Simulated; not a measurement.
# RbHgN3O6, PBE: a self-consistent calculation at fixed positions

Program: an electronic-structure code (development build), plane waves with its own PAW datasets. The cell is strained, with displaced atoms. It was generated, and needn't be a real material.

## Input

Lengths are in Å, energies in eV and positions fractional. Keys for the starting density, mixing and convergence are left out.

```yaml
crystal:
  lattice:
    - [5.563581, 0.057962, 0.053227]
    - [0.057962, 5.563812, -0.001732]
    - [0.053227, -0.001732, 5.469108]
  atoms:
    - { symbol: Rb, position: [0.010553, 0.025665, 0.021423] }
    - { symbol: Hg, position: [0.51793, 0.502752, 0.511872] }
    - { symbol: "N", position: [0.031451, 0.501012, 0.511706] }
    - { symbol: "N", position: [0.494496, 0.976307, 0.515876] }
    - { symbol: "N", position: [0.514209, 0.469473, 0.011062] }
    - { symbol: O, position: [0.020922, 0.244634, 0.487904] }
    - { symbol: O, position: [0.023026, 0.768363, 0.536664] }
    - { symbol: O, position: [0.521856, 0.979906, 0.244753] }
    - { symbol: O, position: [0.499057, 0.015407, 0.77054] }
    - { symbol: O, position: [0.244242, 0.522842, 0.01328] }
    - { symbol: O, position: [0.781598, 0.511736, 0.004992] }
kpoints:
  mp_grid: { grid: [3, 3, 4], shift: [0.5, 0.0, 0.5] }
magnetization:
  spin_polarized: false
scf:
  occupations: { method: fermi_dirac }
  lower_state_search: "off"
hamiltonian:
  pseudopotentials: { kind: paw }
  xc: pbe
basis:
  ecutwfc: 420
```

## Result

- Free energy: -21613.6033 eV per cell, -1964.8730 eV per atom (its zero depends on the PAW datasets)
- Energy extrapolated to zero smearing: -21613.4084 eV per cell
- Valence electrons: 80
- k-points at the start of the run: 18
- Spin: not polarised

Electrons near each atom are the smooth valence density's integral over a sphere (radii in Å: Rb 1.40, Hg 1.40, N 1.02, O 0.95). The spheres may overlap, only waves up to 11 Å⁻¹ are summed, and the values aren't ionic charges.

| Atom | Electrons |
|---|---|
| Rb 1 | 7.46 |
| Hg 2 | 18.41 |
| N 3 | 4.80 |
| N 4 | 4.87 |
| N 5 | 4.65 |
| O 6 | 5.50 |
| O 7 | 5.42 |
| O 8 | 5.43 |
| O 9 | 5.52 |
| O 10 | 5.42 |
| O 11 | 5.43 |

Long-wave Fourier components of the smooth valence density, as its integral over the cell times exp(-iG·r), in electrons:

| h k l | d, Å | Re | Im |
|---|---|---|---|
| 0 1 0 | 5.563 | -13.9 | 0.36 |
| 1 0 0 | 5.562 | -13.3 | -0.06 |
| 0 0 1 | 5.468 | -13.3 | 0.92 |
| 1 1 0 | 3.975 | 6.90 | -2.14 |
| 1 0 1 | 3.938 | 7.85 | -0.49 |
| 0 1 -1 | 3.901 | 7.49 | -0.50 |
| 0 1 1 | 3.898 | 6.30 | -2.22 |
| 1 -1 0 | 3.893 | 6.05 | -0.20 |
| 1 0 -1 | 3.862 | 6.78 | 1.44 |
| 1 1 1 | 3.236 | -2.67 | 1.51 |
| 1 1 -1 | 3.195 | 0.14 | 1.57 |
| 1 -1 1 | 3.193 | 1.37 | -0.94 |
| 1 -1 -1 | 3.150 | -5.05 | 0.00 |
| 0 2 0 | 2.781 | 31.0 | -0.40 |

This state isn't known to be the ground state.
